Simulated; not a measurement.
# Co5Er, a composed functional: a self-consistent calculation at fixed positions

Program: an electronic-structure code (development build), plane waves with its own PAW datasets. The cell is a known structure type with other elements put in, at an estimated volume. It was generated, and needn't be a real material.

## Input

Lengths are in Å, energies in eV and positions fractional. Keys for the starting density, mixing and convergence are left out.

```yaml
crystal:
  lattice:
    - [2.441178, 4.22824, 0.0]
    - [-2.441178, 4.22824, 0.0]
    - [0.0, 0.0, 3.908443]
  atoms:
    - { symbol: Co, position: [0.5, 0.5, 0.5] }
    - { symbol: Co, position: [0.5, 0.0, 0.5] }
    - { symbol: Co, position: [0.0, 0.5, 0.5] }
    - { symbol: Co, position: [0.3333, 0.3334, 0.0] }
    - { symbol: Co, position: [0.6666, 0.6667, 0.0] }
    - { symbol: Er, position: [0.0, 0.0, 0.0] }
kpoints:
  mp_grid: { grid: [4, 4, 5], shift: [0.0, 0.0, 0.0] }
magnetization:
  spin_polarized: false
scf:
  occupations: { method: fermi_dirac }
  lower_state_search: standard
hamiltonian:
  pseudopotentials: { kind: paw }
  xc: { exchange: r2scan, correlation: pbesol }
basis:
  ecutwfc: 500
```

## Result

- Free energy: -37784.6138 eV per cell, -6297.4356 eV per atom (its zero depends on the PAW datasets)
- Energy extrapolated to zero smearing: -37784.2853 eV per cell
- Valence electrons: 107
- k-points at the start of the run: 42 (the crystal's symmetry wasn't imposed)
- Spin: not polarised

Electrons near each atom are the smooth valence density's integral over a sphere (radii in Å: Co 1.39, Er 1.40). The spheres may overlap, only waves up to 11 Å⁻¹ are summed, and the values aren't ionic charges.

| Atom | Electrons |
|---|---|
| Co 1 | 17.03 |
| Co 2 | 17.03 |
| Co 3 | 17.03 |
| Co 4 | 17.00 |
| Co 5 | 17.00 |
| Er 6 | 20.09 |

Long-wave Fourier components of the smooth valence density, as its integral over the cell times exp(-iG·r), in electrons:

| h k l | d, Å | Re | Im |
|---|---|---|---|
| 0 1 0 | 4.228 | -11.6 | 0.00 |
| 1 0 0 | 4.228 | -11.6 | 0.00 |
| 1 1 0 | 4.228 | -11.6 | 0.00 |
| 0 0 1 | 3.908 | 2.71 | 0.00 |
| 0 1 1 | 2.870 | 14.1 | 0.00 |
| 0 1 -1 | 2.870 | 14.1 | 0.00 |
| 1 0 1 | 2.870 | 14.1 | 0.00 |
| 1 0 -1 | 2.870 | 14.1 | 0.00 |
| 1 1 1 | 2.870 | 14.1 | 0.00 |
| 1 1 -1 | 2.870 | 14.1 | 0.00 |
| 1 -1 0 | 2.441 | 23.5 | 0.01 |
| 2 1 0 | 2.441 | 23.5 | 0.01 |
| 1 2 0 | 2.441 | 23.5 | -0.01 |
| 0 2 0 | 2.114 | 30.8 | 0.01 |

This state isn't known to be the ground state.
